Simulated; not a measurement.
# S6P2Hg2, r2SCAN: a self-consistent calculation at fixed positions

Program: an electronic-structure code (development build), plane waves with its own PAW datasets. The cell is disordered. It was generated, and needn't be a real material.

## Input

Lengths are in Å, energies in eV and positions fractional. Keys for the starting density, mixing and convergence are left out.

```yaml
crystal:
  lattice:
    - [5.266622, -0.245159, 0.068936]
    - [0.373566, 5.986591, -1.588901]
    - [-0.840191, -0.155668, 7.207972]
  atoms:
    - { symbol: S, position: [0.393746, 0.877356, 0.815757] }
    - { symbol: S, position: [0.413525, 0.008887, 0.453216] }
    - { symbol: S, position: [0.332248, 0.412734, 0.726417] }
    - { symbol: S, position: [0.527768, 0.648595, 0.100423] }
    - { symbol: S, position: [0.137785, 0.345947, 0.089732] }
    - { symbol: S, position: [0.090613, 0.904824, 0.111444] }
    - { symbol: P, position: [0.826441, 0.611317, 0.787753] }
    - { symbol: P, position: [0.781164, 0.157355, 0.774756] }
    - { symbol: Hg, position: [0.91909, 0.778098, 0.44557] }
    - { symbol: Hg, position: [0.874335, 0.267825, 0.411061] }
kpoints:
  mp_grid: { grid: [4, 3, 3], shift: [0.0, 0.0, 0.5] }
magnetization:
  spin_polarized: false
scf:
  occupations: { method: gaussian, width: 0.0201 }
  lower_state_search: "off"
hamiltonian:
  pseudopotentials: { kind: paw }
  xc: r2scan
basis:
  ecutwfc: 500
```

## Result

- Free energy: -34599.0858 eV per cell, -3459.9086 eV per atom (its zero depends on the PAW datasets)
- Energy extrapolated to zero smearing: -34599.0848 eV per cell
- Valence electrons: 86
- k-points at the start of the run: 19
- Spin: not polarised

Electrons near each atom are the smooth valence density's integral over a sphere (radii in Å: S 1.32, P 1.39, Hg 1.40). The spheres may overlap, only waves up to 11 Å⁻¹ are summed, and the values aren't ionic charges.

| Atom | Electrons |
|---|---|
| S 1 | 4.91 |
| S 2 | 4.98 |
| S 3 | 4.95 |
| S 4 | 4.91 |
| S 5 | 4.91 |
| S 6 | 4.94 |
| P 7 | 3.87 |
| P 8 | 3.86 |
| Hg 9 | 18.43 |
| Hg 10 | 18.44 |

Long-wave Fourier components of the smooth valence density, as the integral over the cell of the density times exp(-iG·r), in electrons:

| h k l | d, Å | Re | Im |
|---|---|---|---|
| 0 0 1 | 6.927 | -22.0 | -8.56 |
| 0 1 0 | 5.952 | 2.83 | 2.24 |
| 0 1 -1 | 5.317 | -4.00 | 4.48 |
| 1 0 0 | 5.245 | 21.4 | 12.4 |
| 1 0 -1 | 4.404 | -23.7 | -4.14 |
| 0 1 1 | 3.992 | -5.99 | -0.21 |
| 1 0 1 | 3.989 | -11.8 | -30.0 |
| 1 -1 0 | 3.970 | -1.98 | -0.29 |
| 1 1 0 | 3.901 | 2.20 | -2.68 |
| 1 1 -1 | 3.857 | 4.44 | -2.47 |
| 1 -1 1 | 3.622 | 5.60 | 6.21 |
| 0 0 2 | 3.464 | 13.3 | 17.0 |
| 0 1 -2 | 3.446 | 0.75 | 0.15 |
| 1 -1 -1 | 3.291 | 4.59 | 5.88 |

This state isn't known to be the ground state.
